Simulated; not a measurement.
# KAlF4, PBEsol: a self-consistent calculation at fixed positions

Program: an electronic-structure code (development build), plane waves with its own PAW datasets. The cell is a known structure type with other elements put in, then strained and with its atoms displaced. It was generated, and needn't be a real material. It carries a charge of -1 e.

## Input

Lengths are in Å, energies in eV and positions fractional. Keys for the starting density, mixing and convergence are left out.

```yaml
crystal:
  lattice:
    - [3.548499, -0.001557, -0.005625]
    - [-0.001557, 3.541463, -0.001036]
    - [-0.009696, -0.001785, 6.103209]
  atoms:
    - { symbol: K, position: [0.47862, 0.487199, 0.50001] }
    - { symbol: Al, position: [0.967144, 0.964147, 0.009687] }
    - { symbol: F, position: [0.509181, 0.008799, 0.019667] }
    - { symbol: F, position: [0.992935, 0.494959, 0.027864] }
    - { symbol: F, position: [0.043741, 0.030965, 0.287643] }
    - { symbol: F, position: [0.994674, 0.018554, 0.712056] }
kpoints:
  mp_grid: { grid: [5, 5, 3], shift: [0.5, 0.0, 0.5] }
magnetization:
  spin_polarized: false
scf:
  occupations: { method: gaussian, width: 0.1221 }
  lower_state_search: "off"
hamiltonian:
  pseudopotentials: { kind: paw }
  xc: pbesol
total_charge: -1
basis:
  ecutwfc: 420
```

## Result

- Free energy: -5240.2853 eV per cell, -873.3809 eV per atom (its zero depends on the PAW datasets)
- Energy extrapolated to zero smearing: -5240.2827 eV per cell
- Valence electrons: 41
- k-points at the start of the run: 38
- Spin: not polarised

Electrons near each atom are the smooth valence density's integral over a sphere (radii in Å: K 1.40, Al 1.40, F 0.96). The spheres may overlap, only waves up to 11 Å⁻¹ are summed, and the values aren't ionic charges.

| Atom | Electrons |
|---|---|
| K 1 | 7.96 |
| Al 2 | 5.77 |
| F 3 | 6.88 |
| F 4 | 6.88 |
| F 5 | 6.82 |
| F 6 | 6.76 |

Long-wave Fourier components of the smooth valence density, as the integral over the cell of the density times exp(-iG·r), in electrons:

| h k l | d, Å | Re | Im |
|---|---|---|---|
| 0 0 1 | 6.103 | 4.29 | -2.04 |
| 1 0 0 | 3.549 | 6.62 | -1.39 |
| 0 1 0 | 3.542 | 6.63 | -2.59 |
| 1 0 -1 | 3.072 | 4.46 | 1.82 |
| 0 1 -1 | 3.064 | 3.46 | 0.18 |
| 1 0 1 | 3.063 | 1.34 | 1.53 |
| 0 1 1 | 3.062 | 2.50 | 0.74 |
| 0 0 2 | 3.052 | 6.09 | -3.30 |
| 1 -1 0 | 2.508 | 4.24 | 0.52 |
| 1 1 0 | 2.506 | 3.70 | -1.44 |
| 1 -1 -1 | 2.321 | -13.9 | -1.61 |
| 1 1 -1 | 2.320 | -13.1 | -1.78 |
| 1 -1 1 | 2.318 | -16.0 | 0.99 |
| 1 0 -2 | 2.317 | -12.7 | 1.55 |

This state isn't known to be the ground state.
